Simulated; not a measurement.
# Ag5Sc, a composed functional: a self-consistent calculation at fixed positions

Program: an electronic-structure code (development build), plane waves with its own PAW datasets. The cell is a known structure type with other elements put in, at an estimated volume, with no exact symmetry. It was generated, and needn't be a real material.

## Input

Lengths are in Å, energies in eV and positions fractional. Keys for the starting density, mixing and convergence are left out.

```yaml
crystal:
  lattice:
    - [2.71022846, 4.65699176, 0.04990722]
    - [-2.70036888, 4.65129935, 0.04600574]
    - [0.0031134, 0.04418884, 4.21225662]
  atoms:
    - { symbol: Ag, position: [0.334075, 0.338416, 0.016272] }
    - { symbol: Ag, position: [0.661355, 0.683451, 0.022731] }
    - { symbol: Ag, position: [0.522626, 0.508409, 0.526174] }
    - { symbol: Ag, position: [0.478658, 0.985579, 0.412388] }
    - { symbol: Ag, position: [0.021857, 0.48841, 0.521848] }
    - { symbol: Sc, position: [0.05852, 0.961279, 0.982015] }
kpoints:
  mp_grid: { grid: [4, 4, 4], shift: [0.5, 0.5, 0.5] }
magnetization:
  spin_polarized: false
scf:
  occupations: { method: fermi_dirac }
  lower_state_search: "off"
hamiltonian:
  pseudopotentials: { kind: paw }
  xc:
    exchange: { pbe: { weight: 1.0, kappa: 0.895, mu: 0.2733 } }
    correlation: pbe
basis:
  ecutwfc: 420
```

## Result

- Free energy: -40316.7165 eV per cell, -6719.4527 eV per atom (its zero depends on the PAW datasets)
- Energy extrapolated to zero smearing: -40316.6539 eV per cell
- Valence electrons: 106
- k-points at the start of the run: 32
- Spin: not polarised

Electrons near each atom are the smooth valence density's integral over a sphere (radii in Å: Ag 1.40, Sc 1.40). The spheres may overlap, only waves up to 11 Å⁻¹ are summed, and the values aren't ionic charges.

| Atom | Electrons |
|---|---|
| Ag 1 | 18.48 |
| Ag 2 | 18.65 |
| Ag 3 | 18.42 |
| Ag 4 | 18.74 |
| Ag 5 | 18.38 |
| Sc 6 | 9.33 |

Long-wave Fourier components of the smooth valence density, as its integral over the cell times exp(-iG·r), in electrons:

| h k l | d, Å | Re | Im |
|---|---|---|---|
| 1 0 0 | 4.682 | -24.3 | -5.34 |
| 0 1 0 | 4.673 | -22.6 | 4.17 |
| 1 1 0 | 4.653 | -23.8 | -5.74 |
| 0 0 1 | 4.212 | -5.01 | -6.24 |
| 1 1 1 | 3.155 | 2.69 | 13.5 |
| 1 0 1 | 3.150 | 3.30 | 7.62 |
| 0 1 1 | 3.143 | 9.88 | -6.99 |
| 0 1 -1 | 3.114 | 7.77 | 10.1 |
| 1 0 -1 | 3.113 | 3.84 | -9.85 |
| 1 1 -1 | 3.091 | 5.61 | -5.19 |
| 1 -1 0 | 2.705 | 16.3 | -0.45 |
| 2 1 0 | 2.694 | 16.6 | 6.61 |
| 1 2 0 | 2.689 | 17.8 | -2.82 |
| 2 0 0 | 2.341 | 23.4 | -6.52 |

This state isn't known to be the ground state.
